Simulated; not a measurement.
# Nb2P2S2, r2SCAN with spin-orbit coupling: a self-consistent calculation at fixed positions

Program: an electronic-structure code (development build), plane waves with its own PAW datasets. The cell is strained, with displaced atoms. It was generated, and needn't be a real material.

## Input

Lengths are in Å, energies in eV and positions fractional. Keys for the starting density, mixing and convergence are left out.

```yaml
crystal:
  lattice:
    - [-0.030774, -0.041043, 4.742363]
    - [3.354199, -0.04439, -0.022392]
    - [1.615791, 5.736027, -2.433974]
  atoms:
    - { symbol: Nb, position: [0.622076, 0.895979, 0.245039], spin: 1, spin_axis: [0.25101, 0.89108, -0.37811] }
    - { symbol: Nb, position: [0.383142, 0.142969, 0.754791], spin: 1, spin_axis: [0.25101, 0.89108, -0.37811] }
    - { symbol: P, position: [0.229086, 0.488781, 0.996064] }
    - { symbol: P, position: [0.804285, 0.483772, 0.017286] }
    - { symbol: S, position: [0.237555, 0.779695, 0.446975] }
    - { symbol: S, position: [0.798112, 0.182988, 0.600642] }
kpoints:
  mp_grid: { grid: [4, 6, 3], shift: [0.0, 0.0, 0.0] }
magnetization:
  noncollinear: true
  spin_orbit: true
scf:
  occupations: { method: methfessel_paxton, width: 0.1105 }
hamiltonian:
  pseudopotentials: { kind: paw_fr }
  xc: r2scan
basis:
  ecutwfc: 500
```

## Result

- Free energy: -12450.3273 eV per cell, -2075.0546 eV per atom (its zero depends on the PAW datasets)
- Energy extrapolated to zero smearing: -12450.3272 eV per cell
- Valence electrons: 48
- k-points at the start of the run: 72
- Spin: spinor wavefunctions, with every site's spin moment under 0.01 μB

Electrons near each atom are the smooth valence density's integral over a sphere (radii in Å: Nb 1.40, P 1.39, S 1.32). The spheres may overlap, only waves up to 11 Å⁻¹ are summed, and the values aren't ionic charges.

| Atom | Electrons |
|---|---|
| Nb 1 | 11.50 |
| Nb 2 | 11.66 |
| P 3 | 5.18 |
| P 4 | 5.08 |
| S 5 | 5.61 |
| S 6 | 5.55 |

Long-wave Fourier components of the smooth valence density, as the integral over the cell of the density times exp(-iG·r), in electrons:

| h k l | d, Å | Re | Im |
|---|---|---|---|
| 0 0 1 | 5.736 | -0.18 | 0.95 |
| 1 0 -1 | 4.410 | -9.82 | 0.26 |
| 1 0 0 | 4.354 | -10.7 | -0.10 |
| 0 1 0 | 3.242 | 8.04 | -1.47 |
| 0 1 1 | 3.195 | 7.38 | -1.52 |
| 1 0 -2 | 3.003 | 5.87 | -0.87 |
| 1 0 1 | 2.951 | 6.49 | 0.54 |
| 0 0 2 | 2.868 | -6.86 | -1.18 |
| 1 -1 -1 | 2.755 | -8.21 | -1.61 |
| 1 1 0 | 2.720 | -8.17 | 1.74 |
| 0 1 -1 | 2.555 | -12.2 | -0.09 |
| 1 -1 0 | 2.495 | -4.10 | 0.74 |
| 1 1 -1 | 2.489 | -3.32 | -0.42 |
| 0 1 2 | 2.488 | -11.1 | 1.24 |

This state isn't known to be the ground state.
